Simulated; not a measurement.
# Cr2S2, PBE with spin-orbit coupling: a self-consistent calculation at fixed positions

Program: an electronic-structure code (development build), plane waves with its own PAW datasets. The cell is a known structure type with other elements put in, then strained and with its atoms displaced. It was generated, and needn't be a real material.

## Input

Lengths are in Å, energies in eV and positions fractional. Keys for the starting density, mixing and convergence are left out.

```yaml
crystal:
  lattice:
    - [3.65351, 0.01121, -0.002475]
    - [-1.817047, 3.206673, 0.001054]
    - [-0.004041, -0.000347, 5.866646]
  atoms:
    - { symbol: Cr, position: [0.386034, 0.743227, 0.976317], spin: 3, spin_axis: [-0.00069, -6.0e-05, 1.0] }
    - { symbol: Cr, position: [0.695835, 0.366333, 0.454215], spin: -3, spin_axis: [-0.00069, -6.0e-05, 1.0] }
    - { symbol: S, position: [0.325422, 0.728902, 0.402453] }
    - { symbol: S, position: [0.719549, 0.418808, 0.889124] }
kpoints:
  mp_grid: { grid: [6, 6, 3], shift: [0.5, 0.0, 0.0] }
magnetization:
  noncollinear: true
  spin_orbit: true
scf:
  occupations: { method: fermi_dirac }
hamiltonian:
  pseudopotentials: { kind: paw_fr }
  xc: pbe
basis:
  ecutwfc: 420
```

## Result

- Free energy: -8559.9686 eV per cell, -2139.9921 eV per atom (its zero depends on the PAW datasets)
- Energy extrapolated to zero smearing: -8559.8969 eV per cell
- Valence electrons: 40
- k-points at the start of the run: 108
- Spin: spinor wavefunctions
- Total spin moment of the cell: about (0.0, 0.0, 0.4) μB

Electrons near each atom are the smooth valence density's integral over a sphere (radii in Å: Cr 1.40, S 1.32). The spheres may overlap, only waves up to 11 Å⁻¹ are summed, and the values aren't ionic charges. The spin moments are the program's own, under a smooth weight round each atom that overlaps its neighbours', so an atom can show some of a neighbour's spin and they needn't add up to the total.

| Atom | Electrons | Spin moment (x, y, z), μB |
|---|---|---|
| Cr 1 | 13.70 | 0.00, 0.00, 2.57 |
| Cr 2 | 13.88 | 0.00, 0.00, -2.24 |
| S 3 | 5.90 | 0.00, 0.00, -0.16 |
| S 4 | 5.75 | 0.00, 0.00, 0.16 |

Long-wave Fourier components of the smooth valence density, as the integral over the cell of the density times exp(-iG·r), in electrons:

| h k l | d, Å | Re | Im |
|---|---|---|---|
| 0 0 1 | 5.867 | 0.11 | -1.35 |
| 0 1 0 | 3.212 | -9.89 | 3.98 |
| 1 0 0 | 3.184 | -12.4 | 3.04 |
| 1 -1 0 | 3.168 | -14.0 | -2.03 |
| 0 0 2 | 2.933 | 18.0 | 12.7 |
| 0 1 -1 | 2.818 | 5.17 | 12.0 |
| 0 1 1 | 2.817 | 2.89 | 13.0 |
| 1 0 -1 | 2.800 | -3.91 | -10.6 |
| 1 0 1 | 2.797 | -2.72 | -10.3 |
| 1 -1 -1 | 2.789 | 0.72 | 10.6 |
| 1 -1 1 | 2.786 | -1.47 | 12.7 |
| 0 1 -2 | 2.166 | -4.89 | 6.57 |
| 0 1 2 | 2.166 | -4.36 | -1.19 |
| 1 0 -2 | 2.159 | -5.02 | 4.68 |

This state isn't known to be the ground state.
